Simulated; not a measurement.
# Cr6N2, PBE: a self-consistent calculation at fixed positions

Program: an electronic-structure code (development build), plane waves with its own PAW datasets. The cell is a known structure type with other elements put in, at an estimated volume. It was generated, and needn't be a real material.

## Input

Lengths are in Å, energies in eV and positions fractional. Keys for the starting density, mixing and convergence are left out.

```yaml
crystal:
  lattice:
    - [4.473922, 0.0, 0.0]
    - [0.0, 4.473922, 0.0]
    - [0.0, 0.0, 4.473922]
  atoms:
    - { symbol: Cr, position: [0.25, 0.0, 0.5] }
    - { symbol: Cr, position: [0.5, 0.75, 0.0] }
    - { symbol: Cr, position: [0.75, 0.0, 0.5] }
    - { symbol: Cr, position: [0.5, 0.25, 0.0] }
    - { symbol: Cr, position: [0.0, 0.5, 0.75] }
    - { symbol: Cr, position: [0.0, 0.5, 0.25] }
    - { symbol: "N", position: [0.0, 0.0, 0.0] }
    - { symbol: "N", position: [0.5, 0.5, 0.5] }
kpoints:
  mp_grid: { grid: [4, 4, 4], shift: [0.5, 0.5, 0.5] }
magnetization:
  spin_polarized: false
scf:
  occupations: { method: cold, width: 0.0212 }
  lower_state_search: "off"
hamiltonian:
  pseudopotentials: { kind: paw }
  xc: pbe
basis:
  ecutwfc: 420
```

## Result

- Free energy: -21028.1697 eV per cell, -2628.5212 eV per atom (its zero depends on the PAW datasets)
- Energy extrapolated to zero smearing: -21028.1699 eV per cell
- Valence electrons: 94
- k-points at the start of the run: 4
- Spin: not polarised

Electrons near each atom are the smooth valence density's integral over a sphere (radii in Å: Cr 1.40, N 1.02). The spheres may overlap, only waves up to 11 Å⁻¹ are summed, and the values aren't ionic charges.

| Atom | Electrons |
|---|---|
| Cr 1 | 13.77 |
| Cr 2 | 13.77 |
| Cr 3 | 13.77 |
| Cr 4 | 13.77 |
| Cr 5 | 13.77 |
| Cr 6 | 13.77 |
| N 7 | 4.52 |
| N 8 | 4.52 |

Long-wave Fourier components of the smooth valence density, as its integral over the cell times exp(-iG·r), in electrons:

| h k l | d, Å | Re | Im |
|---|---|---|---|
| 0 1 1 | 3.163 | -12.6 | 0.00 |
| 0 1 -1 | 3.163 | -12.6 | 0.00 |
| 1 0 1 | 3.163 | -12.6 | 0.00 |
| 1 0 -1 | 3.163 | -12.6 | 0.00 |
| 1 1 0 | 3.163 | -12.6 | 0.00 |
| 1 -1 0 | 3.163 | -12.6 | 0.00 |
| 0 0 2 | 2.237 | 19.8 | 0.00 |
| 0 2 0 | 2.237 | 19.8 | 0.00 |
| 2 0 0 | 2.237 | 19.8 | 0.00 |
| 0 1 2 | 2.001 | 26.2 | 0.00 |
| 0 1 -2 | 2.001 | 26.2 | 0.00 |
| 0 2 1 | 2.001 | -26.2 | 0.00 |
| 0 2 -1 | 2.001 | -26.2 | 0.00 |
| 1 0 2 | 2.001 | -26.2 | 0.00 |

This state isn't known to be the ground state.
